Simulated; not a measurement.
# Se2H4, r2SCAN: a self-consistent calculation at fixed positions

Program: an electronic-structure code (development build), plane waves with its own PAW datasets. The cell is strained, with displaced atoms. It was generated, and needn't be a real material.

## Input

Lengths are in Å, energies in eV and positions fractional. Keys for the starting density, mixing and convergence are left out.

```yaml
crystal:
  lattice:
    - [-2.979728, -0.033074, 2.913621]
    - [2.990894, 0.006284, 2.924786]
    - [0.039358, 5.888237, -0.02679]
  atoms:
    - { symbol: Se, position: [0.062521, 0.003312, 0.999651] }
    - { symbol: Se, position: [0.496732, 0.505685, 0.480033] }
    - { symbol: H, position: [0.993683, 0.525664, 0.257957] }
    - { symbol: H, position: [0.527825, 0.97987, 0.763131] }
    - { symbol: H, position: [0.971368, 0.524676, 0.74477] }
    - { symbol: H, position: [0.529366, 0.012226, 0.250046] }
kpoints:
  mp_grid: { grid: [4, 4, 3], shift: [0.0, 0.0, 0.0] }
magnetization:
  spin_polarized: false
scf:
  occupations: { method: gaussian, width: 0.0333 }
  lower_state_search: "off"
hamiltonian:
  pseudopotentials: { kind: paw }
  xc: r2scan
basis:
  ecutwfc: 500
```

## Result

- Free energy: -11011.6423 eV per cell, -1835.2737 eV per atom (its zero depends on the PAW datasets)
- Energy extrapolated to zero smearing: -11011.6419 eV per cell
- Valence electrons: 36
- k-points at the start of the run: 26
- Spin: not polarised

Electrons near each atom are the smooth valence density's integral over a sphere (radii in Å: Se 1.40, H 0.66). The spheres may overlap, only waves up to 11 Å⁻¹ are summed, and the values aren't ionic charges.

| Atom | Electrons |
|---|---|
| Se 1 | 14.53 |
| Se 2 | 14.54 |
| H 3 | 0.40 |
| H 4 | 0.40 |
| H 5 | 0.39 |
| H 6 | 0.40 |

Long-wave Fourier components of the smooth valence density, as the integral over the cell of the density times exp(-iG·r), in electrons:

| h k l | d, Å | Re | Im |
|---|---|---|---|
| 0 0 1 | 5.888 | 0.11 | -1.74 |
| 0 1 0 | 4.182 | 0.00 | 0.47 |
| 1 0 0 | 4.166 | -0.96 | -4.74 |
| 1 0 -1 | 3.426 | 22.3 | -5.72 |
| 0 1 1 | 3.414 | 23.2 | 0.83 |
| 0 1 -1 | 3.405 | 23.3 | -2.12 |
| 1 0 1 | 3.376 | 21.9 | -2.73 |
| 1 -1 0 | 2.985 | 18.6 | -3.44 |
| 0 0 2 | 2.944 | 18.9 | 2.86 |
| 1 1 0 | 2.919 | 18.2 | -4.25 |
| 1 -1 -1 | 2.677 | -0.64 | -3.00 |
| 1 -1 1 | 2.648 | -0.55 | -5.30 |
| 1 1 -1 | 2.625 | -0.91 | -2.59 |
| 1 1 1 | 2.606 | -0.58 | -4.98 |

This state isn't known to be the ground state.
